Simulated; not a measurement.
# Cu4Sn4Ga, revPBE: a self-consistent calculation at fixed positions

Program: an electronic-structure code (development build), plane waves with its own PAW datasets. The cell is a crystal's, with a point defect. It was generated, and needn't be a real material.

## Input

Lengths are in Å, energies in eV and positions fractional. Keys for the starting density, mixing and convergence are left out.

```yaml
crystal:
  lattice:
    - [4.310333, 0.153719, -5.553953]
    - [-2.089491, 3.721813, -0.055567]
    - [4.301349, -0.007235, 5.546552]
  atoms:
    - { symbol: Cu, position: [0.008796, 0.000292, 0.002085] }
    - { symbol: Cu, position: [0.486687, 0.012854, 0.499972] }
    - { symbol: Cu, position: [0.237939, 0.992035, 0.73786] }
    - { symbol: Cu, position: [0.765881, 0.998441, 0.248907] }
    - { symbol: Sn, position: [0.042797, 0.656427, 0.292441] }
    - { symbol: Sn, position: [0.544966, 0.649844, 0.77479] }
    - { symbol: Sn, position: [0.460038, 0.345478, 0.207239] }
    - { symbol: Sn, position: [0.95614, 0.335554, 0.705343] }
    - { symbol: Ga, position: [0.312193, 0.732289, 0.096601] }
kpoints:
  mp_grid: { grid: [3, 5, 3], shift: [0.5, 0.5, 0.5] }
magnetization:
  spin_polarized: false
scf:
  occupations: { method: fermi_dirac, width: 0.0955 }
  lower_state_search: "off"
hamiltonian:
  pseudopotentials: { kind: paw }
  xc: revpbe
basis:
  ecutwfc: 420
```

## Result

- Free energy: -54421.2005 eV per cell, -6046.8001 eV per atom (its zero depends on the PAW datasets)
- Energy extrapolated to zero smearing: -54421.1451 eV per cell
- Valence electrons: 145
- k-points at the start of the run: 23
- Spin: not polarised

Electrons near each atom are the smooth valence density's integral over a sphere (radii in Å: Cu 1.40, Sn 1.40, Ga 1.40). The spheres may overlap, only waves up to 11 Å⁻¹ are summed, and the values aren't ionic charges.

| Atom | Electrons |
|---|---|
| Cu 1 | 18.45 |
| Cu 2 | 18.52 |
| Cu 3 | 18.41 |
| Cu 4 | 18.36 |
| Sn 5 | 12.24 |
| Sn 6 | 12.12 |
| Sn 7 | 12.44 |
| Sn 8 | 12.14 |
| Ga 9 | 12.54 |

Long-wave Fourier components of the smooth valence density, as its integral over the cell times exp(-iG·r), in electrons:

| h k l | d, Å | Re | Im |
|---|---|---|---|
| 1 0 0 | 6.306 | -1.33 | -12.9 |
| 0 0 1 | 6.214 | 6.92 | -6.71 |
| 1 0 -1 | 5.548 | 3.70 | -8.65 |
| 0 1 -1 | 4.016 | -7.13 | 8.49 |
| 1 -1 0 | 3.949 | -6.07 | 1.19 |
| 1 0 1 | 3.790 | 35.9 | -4.74 |
| 0 1 0 | 3.756 | 41.0 | 9.24 |
| 1 -1 1 | 3.681 | 41.0 | 10.4 |
| 2 0 -1 | 3.345 | -14.4 | -1.59 |
| 1 0 -2 | 3.304 | 6.80 | -10.2 |
| 1 1 -1 | 3.154 | -19.7 | 3.63 |
| 2 0 0 | 3.153 | 22.6 | 7.78 |
| 0 0 2 | 3.107 | -26.0 | -13.5 |
| 0 1 -2 | 3.087 | 20.2 | 1.73 |

This state isn't known to be the ground state.
